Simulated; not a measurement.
# H4I6O2K2, PBE: a self-consistent calculation at fixed positions

Program: an electronic-structure code (development build), plane waves with its own PAW datasets. The cell is strained, with displaced atoms. It was generated, and needn't be a real material.

## Input

Lengths are in Å, energies in eV and positions fractional. Keys for the starting density, mixing and convergence are left out.

```yaml
crystal:
  lattice:
    - [4.721914, 0.053147, 0.019565]
    - [0.115353, 9.87279, -0.101926]
    - [0.359223, -0.084082, 8.605848]
  atoms:
    - { symbol: H, position: [0.388393, 0.792277, 0.364008] }
    - { symbol: H, position: [0.899845, 0.20882, 0.866181] }
    - { symbol: H, position: [0.397836, 0.640259, 0.340469] }
    - { symbol: H, position: [0.886743, 0.346949, 0.824153] }
    - { symbol: I, position: [0.370807, 0.02448, 0.988681] }
    - { symbol: I, position: [0.873053, 0.964541, 0.507489] }
    - { symbol: O, position: [0.391994, 0.733195, 0.287367] }
    - { symbol: O, position: [0.888594, 0.264384, 0.794713] }
    - { symbol: I, position: [0.911234, 0.463852, 0.40867] }
    - { symbol: I, position: [0.416785, 0.536203, 0.889545] }
    - { symbol: K, position: [0.916323, 0.759704, 0.111886] }
    - { symbol: K, position: [0.399618, 0.229522, 0.614106] }
    - { symbol: I, position: [0.175821, 0.245057, 0.190297] }
    - { symbol: I, position: [0.647683, 0.757618, 0.691772] }
kpoints:
  mp_grid: { grid: [4, 2, 2], shift: [0.0, 0.0, 0.5] }
magnetization:
  spin_polarized: false
scf:
  occupations: { method: fermi_dirac }
  lower_state_search: "off"
hamiltonian:
  pseudopotentials: { kind: paw }
  xc: pbe
basis:
  ecutwfc: 420
```

## Result

- Free energy: -49356.9810 eV per cell, -3525.4986 eV per atom (its zero depends on the PAW datasets)
- Energy extrapolated to zero smearing: -49356.9809 eV per cell
- Valence electrons: 136
- k-points at the start of the run: 8
- Spin: not polarised

Electrons near each atom are the smooth valence density's integral over a sphere (radii in Å: H 0.66, I 1.40, O 0.95, K 1.40). The spheres may overlap, only waves up to 11 Å⁻¹ are summed, and the values aren't ionic charges.

| Atom | Electrons |
|---|---|
| H 1 | 1.34 |
| H 2 | 1.47 |
| H 3 | 0.89 |
| H 4 | 1.42 |
| I 5 | 15.07 |
| I 6 | 15.09 |
| O 7 | 6.02 |
| O 8 | 6.24 |
| I 9 | 15.06 |
| I 10 | 15.07 |
| K 11 | 7.81 |
| K 12 | 7.81 |
| I 13 | 14.99 |
| I 14 | 15.01 |

Long-wave Fourier components of the smooth valence density, as its integral over the cell times exp(-iG·r), in electrons:

| h k l | d, Å | Re | Im |
|---|---|---|---|
| 0 1 0 | 9.869 | 1.24 | 1.07 |
| 0 0 1 | 8.603 | -0.74 | 3.50 |
| 0 1 -1 | 6.552 | 9.44 | -5.07 |
| 0 1 1 | 6.420 | -7.74 | -3.04 |
| 0 2 0 | 4.935 | -3.01 | 1.10 |
| 1 0 0 | 4.716 | -1.77 | -1.46 |
| 0 2 -1 | 4.319 | -4.62 | -19.3 |
| 0 0 2 | 4.301 | 6.06 | 2.62 |
| 1 1 0 | 4.295 | -21.1 | -15.0 |
| 0 2 1 | 4.243 | 3.01 | -14.1 |
| 1 0 1 | 4.218 | -34.4 | -51.7 |
| 1 -1 0 | 4.216 | 20.5 | 13.4 |
| 1 0 -1 | 4.057 | -3.77 | -5.77 |
| 0 1 -2 | 3.973 | 17.0 | 25.0 |

This state isn't known to be the ground state.
